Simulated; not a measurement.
# Li2SCu5Zr, r2SCAN: a self-consistent calculation at fixed positions

Program: an electronic-structure code (development build), plane waves with its own PAW datasets. The cell is a stack of two films. It was generated, and needn't be a real material.

## Input

Lengths are in Å, energies in eV and positions fractional. Keys for the starting density, mixing and convergence are left out.

```yaml
crystal:
  lattice:
    - [4.585021, -0.171793, -0.038091]
    - [-2.143734, -3.786575, -0.056911]
    - [-0.069169, 0.159267, 8.325525]
  atoms:
    - { symbol: Li, position: [0.479844, 0.096645, 0.225899] }
    - { symbol: Li, position: [0.091311, 0.415824, 0.068825] }
    - { symbol: S, position: [0.841159, 0.776708, 0.180057] }
    - { symbol: Cu, position: [0.331512, 0.88387, 0.449152] }
    - { symbol: Cu, position: [0.850114, 0.386297, 0.687247] }
    - { symbol: Cu, position: [0.981545, 0.188276, 0.386148] }
    - { symbol: Cu, position: [0.812589, 0.874017, 0.663035] }
    - { symbol: Cu, position: [0.331305, 0.365702, 0.667419] }
    - { symbol: Zr, position: [0.368048, 0.908569, 0.90997] }
kpoints:
  mp_grid: { grid: [5, 5, 2], shift: [0.0, 0.0, 0.0] }
magnetization:
  spin_polarized: false
scf:
  occupations: { method: cold, width: 0.0583 }
  lower_state_search: "off"
hamiltonian:
  pseudopotentials: { kind: paw }
  xc: r2scan
basis:
  ecutwfc: 500
```

## Result

- Free energy: -38664.3538 eV per cell, -4296.0393 eV per atom (its zero depends on the PAW datasets)
- Energy extrapolated to zero smearing: -38664.3526 eV per cell
- Valence electrons: 119
- k-points at the start of the run: 26
- Spin: not polarised

Electrons near each atom are the smooth valence density's integral over a sphere (radii in Å: Li 1.40, S 1.32, Cu 1.40, Zr 1.40). The spheres may overlap, only waves up to 11 Å⁻¹ are summed, and the values aren't ionic charges.

| Atom | Electrons |
|---|---|
| Li 1 | 3.12 |
| Li 2 | 2.85 |
| S 3 | 5.24 |
| Cu 4 | 18.31 |
| Cu 5 | 18.91 |
| Cu 6 | 18.50 |
| Cu 7 | 18.90 |
| Cu 8 | 18.73 |
| Zr 9 | 9.80 |

Long-wave Fourier components of the smooth valence density, as its integral over the cell times exp(-iG·r), in electrons:

| h k l | d, Å | Re | Im |
|---|---|---|---|
| 0 0 1 | 8.320 | -42.5 | 27.7 |
| 0 0 2 | 4.160 | -11.9 | -12.3 |
| 1 0 0 | 4.073 | 12.5 | -2.24 |
| 0 1 0 | 3.862 | 13.2 | -9.87 |
| 1 -1 0 | 3.812 | -2.29 | 13.2 |
| 1 0 -1 | 3.706 | 1.28 | 5.56 |
| 1 0 1 | 3.612 | -19.9 | -1.93 |
| 0 1 -1 | 3.555 | -11.1 | 24.9 |
| 1 -1 1 | 3.475 | -0.97 | -1.46 |
| 1 -1 -1 | 3.457 | -6.36 | -19.3 |
| 0 1 1 | 3.454 | -4.53 | -7.93 |
| 1 0 -2 | 2.959 | -28.3 | -21.4 |
| 0 1 -2 | 2.885 | 17.6 | -9.92 |
| 1 0 2 | 2.864 | 11.1 | -21.0 |

This state isn't known to be the ground state.
